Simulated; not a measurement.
# Ag, PBE: a self-consistent calculation at fixed positions

Program: an electronic-structure code (development build), plane waves with its own PAW datasets. The system is an isolated atom, molecule or cluster in a periodic box.

## Input

Lengths are in Å, energies in eV and positions fractional. Keys for the starting density, mixing and convergence are left out.

```yaml
crystal:
  lattice:
    - [9.089978, 0.0, 0.0]
    - [0.0, 8.517672, 0.0]
    - [0.0, 0.0, 9.869872]
  atoms:
    - { symbol: Ag, position: [0.828812, 0.25377, 0.209317] }
kpoints:
  mp_grid: { grid: [1, 1, 1], shift: [0.0, 0.0, 0.0] }
magnetization:
  spin_polarized: false
scf:
  occupations: { method: fermi_dirac }
  lower_state_search: "off"
hamiltonian:
  pseudopotentials: { kind: paw }
  xc: pbe
basis:
  ecutwfc: 420
```

## Result

- Free energy: -7587.9888 eV per cell, -7587.9888 eV per atom (its zero depends on the PAW datasets)
- Energy extrapolated to zero smearing: -7587.9195 eV per cell
- Valence electrons: 19
- k-points at the start of the run: 1
- Spin: not polarised

Electrons near each atom are the smooth valence density's integral over a sphere (radii in Å: Ag 1.40). The spheres may overlap, only waves up to 11 Å⁻¹ are summed, and the values aren't ionic charges.

| Atom | Electrons |
|---|---|
| Ag 1 | 17.79 |

Long-wave Fourier components of the smooth valence density, as its integral over the cell times exp(-iG·r), in electrons:

| h k l | d, Å | Re | Im |
|---|---|---|---|
| 0 0 1 | 9.870 | 4.60 | -17.6 |
| 1 0 0 | 9.090 | 8.57 | 15.9 |
| 0 1 0 | 8.518 | -0.42 | -17.9 |
| 1 0 1 | 6.686 | 16.8 | -4.10 |
| 1 0 -1 | 6.686 | -12.6 | 11.8 |
| 0 1 1 | 6.448 | -16.7 | -3.95 |
| 0 1 -1 | 6.448 | 16.5 | -4.74 |
| 1 1 0 | 6.215 | 14.8 | -8.46 |
| 1 -1 0 | 6.215 | -15.2 | 7.75 |
| 1 1 1 | 5.259 | -4.27 | -15.8 |
| 1 1 -1 | 5.259 | 11.5 | 11.7 |
| 1 -1 1 | 5.259 | 3.51 | 16.0 |
| 1 -1 -1 | 5.259 | -10.9 | -12.3 |
| 0 0 2 | 4.935 | -14.1 | -7.88 |

This state isn't known to be the ground state.
